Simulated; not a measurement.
# Cd2O6Ga2, PBEsol: a self-consistent calculation at fixed positions

Program: an electronic-structure code (development build), plane waves with its own PAW datasets. The cell is a known structure type with other elements put in, at an estimated volume. It was generated, and needn't be a real material.

## Input

Lengths are in Å, energies in eV and positions fractional. Keys for the starting density, mixing and convergence are left out.

```yaml
crystal:
  lattice:
    - [2.715884, 4.704043, 0.0]
    - [-2.715884, 4.704043, 0.0]
    - [0.0, -3.136029, 5.634083]
  atoms:
    - { symbol: Cd, position: [0.0, 0.0, 0.0] }
    - { symbol: Cd, position: [0.5, 0.5, 0.5] }
    - { symbol: O, position: [0.95, 0.25, 0.75] }
    - { symbol: O, position: [0.55, 0.95, 0.75] }
    - { symbol: O, position: [0.25, 0.55, 0.75] }
    - { symbol: O, position: [0.05, 0.75, 0.25] }
    - { symbol: O, position: [0.45, 0.05, 0.25] }
    - { symbol: O, position: [0.75, 0.45, 0.25] }
    - { symbol: Ga, position: [0.25, 0.25, 0.75] }
    - { symbol: Ga, position: [0.75, 0.75, 0.25] }
kpoints:
  mp_grid: { grid: [4, 4, 3], shift: [0.0, 0.0, 0.5] }
magnetization:
  spin_polarized: false
scf:
  occupations: { method: methfessel_paxton, width: 0.0236 }
  lower_state_search: "off"
hamiltonian:
  pseudopotentials: { kind: paw }
  xc: pbesol
basis:
  ecutwfc: 420
```

## Result

- Free energy: -27211.0850 eV per cell, -2721.1085 eV per atom (its zero depends on the PAW datasets)
- Energy extrapolated to zero smearing: -27211.0852 eV per cell
- Valence electrons: 102
- k-points at the start of the run: 17
- Spin: not polarised

Electrons near each atom are the smooth valence density's integral over a sphere (radii in Å: Cd 1.40, O 0.95, Ga 1.40). The spheres may overlap, only waves up to 11 Å⁻¹ are summed, and the values aren't ionic charges.

| Atom | Electrons |
|---|---|
| Cd 1 | 18.49 |
| Cd 2 | 18.49 |
| O 3 | 5.69 |
| O 4 | 5.68 |
| O 5 | 5.69 |
| O 6 | 5.69 |
| O 7 | 5.68 |
| O 8 | 5.69 |
| Ga 9 | 14.91 |
| Ga 10 | 14.91 |

Long-wave Fourier components of the smooth valence density, as its integral over the cell times exp(-iG·r), in electrons:

| h k l | d, Å | Re | Im |
|---|---|---|---|
| 1 1 0 | 4.110 | 7.06 | 0.00 |
| 1 0 -1 | 4.110 | 7.06 | 0.00 |
| 0 1 -1 | 4.110 | 7.06 | 0.00 |
| 1 0 1 | 3.143 | 49.5 | 0.00 |
| 1 1 -2 | 3.143 | 49.4 | 0.00 |
| 0 1 1 | 3.143 | 49.5 | 0.00 |
| 0 0 2 | 2.817 | -17.4 | 0.00 |
| 2 1 -1 | 2.716 | 30.1 | 0.00 |
| 1 2 -1 | 2.716 | 30.1 | 0.00 |
| 1 -1 0 | 2.716 | 30.1 | 0.00 |
| 2 1 -2 | 2.446 | -18.9 | 0.00 |
| 1 2 0 | 2.446 | -18.9 | 0.00 |
| 1 2 -2 | 2.446 | 18.9 | 0.00 |
| 2 1 0 | 2.446 | 18.9 | 0.00 |

This state isn't known to be the ground state.
